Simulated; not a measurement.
# O6Fe2SbBi, r2SCAN: a self-consistent calculation at fixed positions

Program: an electronic-structure code (development build), plane waves with its own PAW datasets. The cell is a known structure type with other elements put in, at an estimated volume. It was generated, and needn't be a real material.

## Input

Lengths are in Å, energies in eV and positions fractional. Keys for the starting density, mixing and convergence are left out.

```yaml
crystal:
  lattice:
    - [5.40875887, 0.0, 0.0]
    - [2.68981597, 4.69249926, 0.0]
    - [2.68981597, 1.55854452, 4.4261162]
  atoms:
    - { symbol: O, position: [0.2319, 0.2984, 0.7271] }
    - { symbol: O, position: [0.7271, 0.2319, 0.2984] }
    - { symbol: O, position: [0.2984, 0.7271, 0.2319] }
    - { symbol: O, position: [0.7681, 0.7016, 0.2729] }
    - { symbol: O, position: [0.2729, 0.7681, 0.7016] }
    - { symbol: O, position: [0.7016, 0.2729, 0.7681] }
    - { symbol: Fe, position: [0.2566, 0.2566, 0.2566] }
    - { symbol: Fe, position: [0.7434, 0.7434, 0.7434] }
    - { symbol: Sb, position: [0.5, 0.5, 0.5] }
    - { symbol: Bi, position: [0.0, 0.0, 0.0] }
kpoints:
  mp_grid: { grid: [4, 4, 4], shift: [0.5, 0.5, 0.5] }
magnetization:
  spin_polarized: false
scf:
  occupations: { method: fermi_dirac }
  lower_state_search: "off"
hamiltonian:
  pseudopotentials: { kind: paw }
  xc: r2scan
basis:
  ecutwfc: 500
```

## Result

- Free energy: -31274.7886 eV per cell, -3127.4789 eV per atom (its zero depends on the PAW datasets)
- Energy extrapolated to zero smearing: -31274.6198 eV per cell
- Valence electrons: 98
- k-points at the start of the run: 12
- Spin: not polarised

Electrons near each atom are the smooth valence density's integral over a sphere (radii in Å: O 0.95, Fe 1.40, Sb 1.40, Bi 1.40). The spheres may overlap, only waves up to 11 Å⁻¹ are summed, and the values aren't ionic charges.

| Atom | Electrons |
|---|---|
| O 1 | 5.92 |
| O 2 | 5.92 |
| O 3 | 5.92 |
| O 4 | 5.92 |
| O 5 | 5.92 |
| O 6 | 5.92 |
| Fe 7 | 14.86 |
| Fe 8 | 14.86 |
| Sb 9 | 15.83 |
| Bi 10 | 13.42 |

Long-wave Fourier components of the smooth valence density, as its integral over the cell times exp(-iG·r), in electrons:

| h k l | d, Å | Re | Im |
|---|---|---|---|
| 0 1 0 | 4.426 | -5.16 | 0.00 |
| 1 0 0 | 4.426 | -5.16 | 0.00 |
| 0 0 1 | 4.426 | -5.16 | 0.00 |
| 1 1 1 | 4.410 | 1.30 | 0.00 |
| 0 1 1 | 3.830 | 4.42 | 0.00 |
| 1 0 1 | 3.830 | 4.42 | 0.00 |
| 1 1 0 | 3.830 | 4.42 | 0.00 |
| 1 -1 0 | 2.712 | 28.2 | 0.00 |
| 0 1 -1 | 2.712 | 28.2 | 0.00 |
| 1 0 -1 | 2.712 | 28.2 | 0.00 |
| 1 2 1 | 2.704 | 28.2 | 0.00 |
| 2 1 1 | 2.704 | 28.2 | 0.00 |
| 1 1 2 | 2.704 | 28.2 | 0.00 |
| 1 -1 1 | 2.312 | -1.59 | 0.00 |

This state isn't known to be the ground state.
